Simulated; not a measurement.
# Nd4Rh8Ge8, PBE: a self-consistent calculation at fixed positions

Program: an electronic-structure code (development build), plane waves with its own PAW datasets. The cell is a slab in vacuum. It was generated, and needn't be a real material.

## Input

Lengths are in Å, energies in eV and positions fractional. Keys for the starting density, mixing and convergence are left out.

```yaml
crystal:
  lattice:
    - [6.081493, 0.0, 0.0]
    - [2.975546, -5.185486, 0.0]
    - [0.0, 0.0, 22.47345]
  atoms:
    - { symbol: Nd, position: [0.863104, 0.004888, 0.038788] }
    - { symbol: Nd, position: [0.370827, 0.032054, 0.167293] }
    - { symbol: Nd, position: [0.877595, 0.016472, 0.29165] }
    - { symbol: Nd, position: [0.361763, 0.036523, 0.433563] }
    - { symbol: Rh, position: [0.893335, 0.504235, 0.098945] }
    - { symbol: Rh, position: [0.364956, 0.534246, 0.230579] }
    - { symbol: Rh, position: [0.914837, 0.513746, 0.358984] }
    - { symbol: Rh, position: [0.376152, 0.502555, 0.489911] }
    - { symbol: Rh, position: [0.40326, 0.500725, 0.095351] }
    - { symbol: Rh, position: [0.899447, 0.493386, 0.229693] }
    - { symbol: Rh, position: [0.338571, 0.52268, 0.358571] }
    - { symbol: Rh, position: [0.876282, 0.468125, 0.492595] }
    - { symbol: Ge, position: [0.265064, 0.231997, 0.029788] }
    - { symbol: Ge, position: [0.707184, 0.289826, 0.171097] }
    - { symbol: Ge, position: [0.28255, 0.231219, 0.287161] }
    - { symbol: Ge, position: [0.732205, 0.326587, 0.433178] }
    - { symbol: Ge, position: [0.508216, 0.759098, 0.028969] }
    - { symbol: Ge, position: [0.036603, 0.738505, 0.171659] }
    - { symbol: Ge, position: [0.491035, 0.75733, 0.305608] }
    - { symbol: Ge, position: [0.015358, 0.757302, 0.425196] }
kpoints:
  mp_grid: { grid: [4, 4, 1], shift: [0.0, 0.5, 0.0] }
magnetization:
  spin_polarized: false
scf:
  occupations: { method: fermi_dirac }
  lower_state_search: "off"
hamiltonian:
  pseudopotentials: { kind: paw }
  xc: pbe
basis:
  ecutwfc: 420
```

## Result

- Free energy: -114907.8846 eV per cell, -5745.3942 eV per atom (its zero depends on the PAW datasets)
- Energy extrapolated to zero smearing: -114906.4671 eV per cell
- Valence electrons: 304
- k-points at the start of the run: 8
- Spin: not polarised

Electrons near each atom are the smooth valence density's integral over a sphere (radii in Å: Nd 1.40, Rh 1.40, Ge 1.40). The spheres may overlap, only waves up to 11 Å⁻¹ are summed, and the values aren't ionic charges.

| Atom | Electrons |
|---|---|
| Nd 1 | 11.44 |
| Nd 2 | 11.49 |
| Nd 3 | 11.50 |
| Nd 4 | 11.45 |
| Rh 5 | 16.24 |
| Rh 6 | 16.68 |
| Rh 7 | 16.42 |
| Rh 8 | 16.22 |
| Rh 9 | 16.34 |
| Rh 10 | 16.39 |
| Rh 11 | 16.52 |
| Rh 12 | 16.46 |
| Ge 13 | 12.94 |
| Ge 14 | 13.43 |
| Ge 15 | 13.39 |
| Ge 16 | 13.93 |
| Ge 17 | 12.98 |
| Ge 18 | 13.47 |
| Ge 19 | 13.25 |
| Ge 20 | 13.30 |

Long-wave Fourier components of the smooth valence density, as its integral over the cell times exp(-iG·r), in electrons:

| h k l | d, Å | Re | Im |
|---|---|---|---|
| 0 0 1 | 22.473 | -11.6 | -183 |
| 0 0 2 | 11.237 | 12.7 | -1.00 |
| 0 0 3 | 7.491 | -11.2 | -51.9 |
| 0 0 4 | 5.618 | 23.0 | -0.28 |
| 1 0 0 | 5.275 | -1.86 | -11.2 |
| 1 1 0 | 5.217 | -0.81 | 0.14 |
| 0 1 0 | 5.186 | -78.4 | -0.50 |
| 1 0 1 | 5.135 | -18.7 | -3.34 |
| 1 0 -1 | 5.135 | -1.44 | 0.28 |
| 1 1 1 | 5.082 | -2.28 | -2.31 |
| 1 1 -1 | 5.082 | -12.5 | -2.01 |
| 0 1 1 | 5.053 | 28.9 | 46.2 |
| 0 1 -1 | 5.053 | 24.3 | -45.8 |
| 1 0 2 | 4.775 | 1.55 | 8.30 |

This state isn't known to be the ground state.
